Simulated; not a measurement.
# Pt4In2Sr4Ga, r2SCAN: a self-consistent calculation at fixed positions

Program: an electronic-structure code (development build), plane waves with its own PAW datasets. The cell is a crystal's, with a point defect. It was generated, and needn't be a real material.

## Input

Lengths are in Å, energies in eV and positions fractional. Keys for the starting density, mixing and convergence are left out.

```yaml
crystal:
  lattice:
    - [5.15248, 3.136961, -0.057121]
    - [5.320137, -3.424357, 0.144541]
    - [1.860628, 0.219231, -8.432942]
  atoms:
    - { symbol: Pt, position: [0.286494, 0.010253, 0.014985] }
    - { symbol: Pt, position: [0.99215, 0.727607, 0.502827] }
    - { symbol: Pt, position: [0.769054, 0.988365, 0.010328] }
    - { symbol: Pt, position: [0.020805, 0.263074, 0.497103] }
    - { symbol: In, position: [0.142715, 0.847232, 0.742286] }
    - { symbol: In, position: [0.861365, 0.139903, 0.23338] }
    - { symbol: Sr, position: [0.514097, 0.225197, 0.647235] }
    - { symbol: Sr, position: [0.765929, 0.518683, 0.871549] }
    - { symbol: Sr, position: [0.492652, 0.785246, 0.337447] }
    - { symbol: Sr, position: [0.193498, 0.487872, 0.15874] }
    - { symbol: Ga, position: [0.214013, 0.438562, 0.865826] }
kpoints:
  mp_grid: { grid: [4, 3, 2], shift: [0.0, 0.0, 0.5] }
magnetization:
  spin_polarized: false
scf:
  occupations: { method: fermi_dirac }
  lower_state_search: "off"
hamiltonian:
  pseudopotentials: { kind: paw }
  xc: r2scan
basis:
  ecutwfc: 500
```

## Result

- Free energy: -79385.3317 eV per cell, -7216.8483 eV per atom (its zero depends on the PAW datasets)
- Energy extrapolated to zero smearing: -79385.2441 eV per cell
- Valence electrons: 151
- k-points at the start of the run: 12
- Spin: not polarised

Electrons near each atom are the smooth valence density's integral over a sphere (radii in Å: Pt 1.40, In 1.40, Sr 1.40, Ga 1.40). The spheres may overlap, only waves up to 11 Å⁻¹ are summed, and the values aren't ionic charges.

| Atom | Electrons |
|---|---|
| Pt 1 | 16.90 |
| Pt 2 | 16.84 |
| Pt 3 | 16.93 |
| Pt 4 | 16.83 |
| In 5 | 11.51 |
| In 6 | 11.54 |
| Sr 7 | 8.13 |
| Sr 8 | 8.12 |
| Sr 9 | 7.99 |
| Sr 10 | 8.13 |
| Ga 11 | 12.43 |

Long-wave Fourier components of the smooth valence density, as its integral over the cell times exp(-iG·r), in electrons:

| h k l | d, Å | Re | Im |
|---|---|---|---|
| 0 0 1 | 8.436 | 9.75 | 5.05 |
| 0 1 0 | 5.683 | 17.9 | -3.57 |
| 1 0 0 | 5.357 | 33.7 | -11.6 |
| 1 1 0 | 5.115 | -1.58 | 10.2 |
| 1 0 1 | 4.892 | -7.28 | -2.74 |
| 0 1 1 | 4.856 | 12.8 | -13.3 |
| 1 1 1 | 4.847 | -12.6 | 2.37 |
| 0 1 -1 | 4.583 | 19.3 | 7.35 |
| 1 0 -1 | 4.225 | -30.4 | -4.16 |
| 0 0 2 | 4.218 | 27.5 | 3.39 |
| 1 1 -1 | 4.016 | 6.04 | 6.89 |
| 1 1 2 | 3.652 | -10.6 | -9.01 |
| 1 0 2 | 3.608 | 16.1 | 2.77 |
| 0 1 2 | 3.493 | 7.17 | -15.7 |

This state isn't known to be the ground state.
